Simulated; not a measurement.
# Ni2SrSb2, r2SCAN: a self-consistent calculation at fixed positions

Program: an electronic-structure code (development build), plane waves with its own PAW datasets. The cell is disordered. It was generated, and needn't be a real material.

## Input

Lengths are in Å, energies in eV and positions fractional. Keys for the starting density, mixing and convergence are left out.

```yaml
crystal:
  lattice:
    - [4.784843, -0.308844, 0.128603]
    - [-0.272335, 4.650351, 0.355336]
    - [-0.123571, 0.214675, 5.257406]
  atoms:
    - { symbol: Ni, position: [0.1496, 0.516857, 0.527276] }
    - { symbol: Ni, position: [0.974522, 0.266591, 0.105547] }
    - { symbol: Sr, position: [0.351731, 0.814125, 0.007804] }
    - { symbol: Sb, position: [0.632705, 0.371085, 0.720921] }
    - { symbol: Sb, position: [0.739323, 0.906286, 0.47709] }
kpoints:
  mp_grid: { grid: [4, 4, 4], shift: [0.0, 0.0, 0.0] }
magnetization:
  spin_polarized: false
scf:
  occupations: { method: fermi_dirac }
  lower_state_search: "off"
hamiltonian:
  pseudopotentials: { kind: paw }
  xc: r2scan
basis:
  ecutwfc: 500
```

## Result

- Free energy: -28242.5876 eV per cell, -5648.5175 eV per atom (its zero depends on the PAW datasets)
- Energy extrapolated to zero smearing: -28242.5376 eV per cell
- Valence electrons: 76
- k-points at the start of the run: 36
- Spin: not polarised

Electrons near each atom are the smooth valence density's integral over a sphere (radii in Å: Ni 1.38, Sr 1.40, Sb 1.40). The spheres may overlap, only waves up to 11 Å⁻¹ are summed, and the values aren't ionic charges.

| Atom | Electrons |
|---|---|
| Ni 1 | 17.42 |
| Ni 2 | 17.43 |
| Sr 3 | 8.14 |
| Sb 4 | 13.34 |
| Sb 5 | 13.26 |

Long-wave Fourier components of the smooth valence density, as the integral over the cell of the density times exp(-iG·r), in electrons:

| h k l | d, Å | Re | Im |
|---|---|---|---|
| 0 0 1 | 5.226 | -10.2 | 2.61 |
| 1 0 0 | 4.761 | 12.4 | 4.54 |
| 0 1 0 | 4.605 | -13.1 | -9.88 |
| 0 1 1 | 3.679 | 7.40 | -22.2 |
| 1 0 1 | 3.546 | -1.14 | -16.0 |
| 1 -1 0 | 3.531 | -14.8 | 25.0 |
| 1 0 -1 | 3.493 | 4.09 | 11.7 |
| 0 1 -1 | 3.268 | 9.25 | -2.80 |
| 1 1 0 | 3.126 | -0.24 | 1.07 |
| 1 -1 -1 | 3.041 | -19.0 | -4.13 |
| 1 -1 1 | 2.823 | 13.4 | -4.62 |
| 1 1 1 | 2.797 | 3.71 | -24.5 |
| 0 0 2 | 2.613 | 19.0 | -17.5 |
| 1 1 -1 | 2.582 | 20.7 | -36.6 |

This state isn't known to be the ground state. Spin polarisation was switched off, and a magnetic state may lie much lower.
